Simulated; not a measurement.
# Tm, PBE: a self-consistent calculation at fixed positions

Program: an electronic-structure code (development build), plane waves with its own PAW datasets. The cell is a known structure type with other elements put in, then strained and with its atoms displaced. It was generated, and needn't be a real material.

## Input

Lengths are in Å, energies in eV and positions fractional. Keys for the starting density, mixing and convergence are left out.

```yaml
crystal:
  lattice:
    - [0.014706, 2.343268, 2.383174]
    - [2.410511, -0.004625, 2.402506]
    - [2.414038, 2.366126, -0.008152]
  atoms:
    - { symbol: Tm, position: [0.983844, 0.021785, 0.952467] }
kpoints:
  mp_grid: { grid: [7, 6, 6], shift: [0.0, 0.5, 0.0] }
magnetization:
  spin_polarized: false
scf:
  occupations: { method: fermi_dirac }
  lower_state_search: "off"
hamiltonian:
  pseudopotentials: { kind: paw }
  xc: pbe
basis:
  ecutwfc: 420
```

## Result

- Free energy: -12911.3146 eV per cell, -12911.3146 eV per atom (its zero depends on the PAW datasets)
- Energy extrapolated to zero smearing: -12911.1453 eV per cell
- Valence electrons: 23
- k-points at the start of the run: 126
- Spin: not polarised

Electrons near each atom are the smooth valence density's integral over a sphere (radii in Å: Tm 1.40). The spheres may overlap, only waves up to 11 Å⁻¹ are summed, and the values aren't ionic charges.

| Atom | Electrons |
|---|---|
| Tm 1 | 20.98 |

Long-wave Fourier components of the smooth valence density, as its integral over the cell times exp(-iG·r), in electrons:

| h k l | d, Å | Re | Im |
|---|---|---|---|
| 0 0 1 | 2.769 | 14.3 | 4.41 |
| 0 1 0 | 2.763 | 14.8 | -2.04 |
| 1 1 1 | 2.756 | 14.4 | 3.89 |
| 1 0 0 | 2.733 | 14.8 | 1.51 |
| 0 1 1 | 2.405 | 13.5 | 2.20 |
| 1 1 0 | 2.397 | 13.6 | -0.48 |
| 1 0 1 | 2.357 | 12.4 | 5.25 |
| 1 2 1 | 1.702 | 9.67 | 1.23 |
| 1 0 -1 | 1.694 | 9.50 | -1.90 |
| 0 1 -1 | 1.690 | 8.76 | -4.08 |
| 1 1 2 | 1.690 | 8.17 | 5.15 |
| 1 -1 0 | 1.677 | 9.29 | 2.26 |
| 2 1 1 | 1.671 | 8.89 | 3.40 |
| 1 2 2 | 1.450 | 7.06 | 3.19 |

This state isn't known to be the ground state.
